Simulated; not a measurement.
# Cu4Co4F8Au, r2SCAN: a self-consistent calculation at fixed positions

Program: an electronic-structure code (development build), plane waves with its own PAW datasets. The cell is a crystal's, with a point defect. It was generated, and needn't be a real material.

## Input

Lengths are in Å, energies in eV and positions fractional. Keys for the starting density, mixing and convergence are left out.

```yaml
crystal:
  lattice:
    - [1.495821, -5.973086, -0.036107]
    - [1.499731, -2.835909, -5.36343]
    - [6.396766, -0.031834, -0.023889]
  atoms:
    - { symbol: Cu, position: [0.979986, 0.038159, 0.015619], spin: 1.0 }
    - { symbol: Cu, position: [0.997101, 0.481734, 0.01424], spin: 1.0 }
    - { symbol: Cu, position: [0.526593, 0.983648, 0.991312], spin: 1.0 }
    - { symbol: Cu, position: [0.50219, 0.46941, 0.995338], spin: 1.0 }
    - { symbol: Co, position: [0.257516, 0.259106, 0.495821], spin: 3.0 }
    - { symbol: Co, position: [0.278283, 0.74301, 0.500674], spin: 3.0 }
    - { symbol: Co, position: [0.75226, 0.254198, 0.488811], spin: 3.0 }
    - { symbol: Co, position: [0.760771, 0.749227, 0.500743], spin: 3.0 }
    - { symbol: F, position: [0.436425, 0.441428, 0.349785] }
    - { symbol: F, position: [0.479594, 0.957955, 0.327415] }
    - { symbol: F, position: [0.943121, 0.422781, 0.333822] }
    - { symbol: F, position: [0.944403, 0.914441, 0.333796] }
    - { symbol: F, position: [0.078405, 0.032879, 0.667565] }
    - { symbol: F, position: [0.047671, 0.556004, 0.665604] }
    - { symbol: F, position: [0.525394, 0.047538, 0.688445] }
    - { symbol: F, position: [0.548061, 0.546945, 0.662678] }
    - { symbol: Au, position: [0.192773, 0.068394, 0.266589] }
kpoints:
  mp_grid: { grid: [4, 4, 3], shift: [0.0, 0.0, 0.5] }
magnetization:
  spin_polarized: true
scf:
  occupations: { method: fermi_dirac }
hamiltonian:
  pseudopotentials: { kind: paw }
  xc: r2scan
total_charge: 2
basis:
  ecutwfc: 500
```

## Result

- Free energy: -66698.5378 eV per cell, -3923.4434 eV per atom (its zero depends on the PAW datasets)
- Energy extrapolated to zero smearing: -66698.4558 eV per cell
- Valence electrons: 217
- k-points at the start of the run: 26
- Spin: collinear

Electrons near each atom are the smooth valence density's integral over a sphere (radii in Å: Cu 1.40, Co 1.39, F 0.96, Au 1.40). The spheres may overlap, only waves up to 11 Å⁻¹ are summed, and the values aren't ionic charges. The spin moments are the program's own, from other spheres that don't overlap.

| Atom | Electrons | Spin moment, μB |
|---|---|---|
| Cu 1 | 18.35 | 0.01 |
| Cu 2 | 18.31 | -0.02 |
| Cu 3 | 18.68 | -0.01 |
| Cu 4 | 18.03 | 0.01 |
| Co 5 | 16.88 | 2.33 |
| Co 6 | 17.20 | 2.24 |
| Co 7 | 16.58 | 2.22 |
| Co 8 | 16.62 | 2.39 |
| F 9 | 6.80 | 0.08 |
| F 10 | 7.16 | 0.07 |
| F 11 | 6.87 | 0.07 |
| F 12 | 6.84 | 0.07 |
| F 13 | 6.75 | 0.06 |
| F 14 | 6.76 | 0.08 |
| F 15 | 6.76 | 0.06 |
| F 16 | 6.79 | 0.08 |
| Au 17 | 19.58 | 0.12 |

Long-wave Fourier components of the smooth valence density, as its integral over the cell times exp(-iG·r), in electrons:

| h k l | d, Å | Re | Im |
|---|---|---|---|
| 0 0 1 | 6.133 | -19.4 | -19.1 |
| 0 1 0 | 5.343 | 12.8 | -13.9 |
| 1 0 0 | 5.261 | 2.75 | -10.1 |
| 1 1 0 | 5.156 | -3.35 | -14.9 |
| 1 1 1 | 4.652 | -13.8 | 1.37 |
| 0 1 1 | 4.351 | -7.11 | -19.8 |
| 1 0 1 | 4.322 | -8.85 | -3.19 |
| 0 1 -1 | 3.768 | 10.2 | 5.00 |
| 1 0 -1 | 3.729 | 10.9 | 16.8 |
| 1 1 -1 | 3.488 | 11.0 | 0.34 |
| 1 -1 0 | 3.091 | 7.85 | -1.15 |
| 0 0 2 | 3.066 | 74.9 | 2.52 |
| 1 1 2 | 3.043 | 1.84 | 10.1 |
| 1 2 1 | 3.030 | -6.97 | -1.77 |

This state isn't known to be the ground state.
